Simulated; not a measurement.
# PbH, PBE: a self-consistent calculation at fixed positions

Program: an electronic-structure code (development build), plane waves with its own PAW datasets. The cell is a known structure type with other elements put in, at an estimated volume. It was generated, and needn't be a real material.

## Input

Lengths are in Å, energies in eV and positions fractional. Keys for the starting density, mixing and convergence are left out.

```yaml
crystal:
  lattice:
    - [0.0, 2.619567, 2.619567]
    - [2.619567, 0.0, 2.619567]
    - [2.619567, 2.619567, 0.0]
  atoms:
    - { symbol: Pb, position: [0.0, 0.0, 0.0] }
    - { symbol: H, position: [0.5, 0.5, 0.5] }
kpoints:
  mp_grid: { grid: [6, 6, 6], shift: [0.0, 0.0, 0.0] }
magnetization:
  spin_polarized: false
scf:
  occupations: { method: fermi_dirac, width: 0.0152 }
  lower_state_search: "off"
hamiltonian:
  pseudopotentials: { kind: paw }
  xc: pbe
basis:
  ecutwfc: 420
```

## Result

- Free energy: -11921.3213 eV per cell, -5960.6607 eV per atom (its zero depends on the PAW datasets)
- Energy extrapolated to zero smearing: -11921.3208 eV per cell
- Valence electrons: 15
- k-points at the start of the run: 16
- Spin: not polarised

Electrons near each atom are the smooth valence density's integral over a sphere (radii in Å: Pb 1.40, H 0.66). The spheres may overlap, only waves up to 11 Å⁻¹ are summed, and the values aren't ionic charges.

| Atom | Electrons |
|---|---|
| Pb 1 | 11.90 |
| H 2 | 0.56 |

Long-wave Fourier components of the smooth valence density, as its integral over the cell times exp(-iG·r), in electrons:

| h k l | d, Å | Re | Im |
|---|---|---|---|
| 0 0 1 | 3.025 | 6.80 | 0.00 |
| 0 1 0 | 3.025 | 6.80 | 0.00 |
| 1 0 0 | 3.025 | 6.80 | 0.00 |
| 1 1 1 | 3.025 | 6.80 | 0.00 |
| 0 1 1 | 2.620 | 7.01 | 0.00 |
| 1 0 1 | 2.620 | 7.01 | 0.00 |
| 1 1 0 | 2.620 | 7.01 | 0.00 |
| 1 2 1 | 1.852 | 4.05 | 0.00 |
| 2 1 1 | 1.852 | 4.05 | 0.00 |
| 0 1 -1 | 1.852 | 4.05 | 0.00 |
| 1 0 -1 | 1.852 | 4.05 | 0.00 |
| 1 1 2 | 1.852 | 4.05 | 0.00 |
| 1 -1 0 | 1.852 | 4.05 | 0.00 |
| 0 1 2 | 1.580 | 2.35 | 0.00 |

This state isn't known to be the ground state.
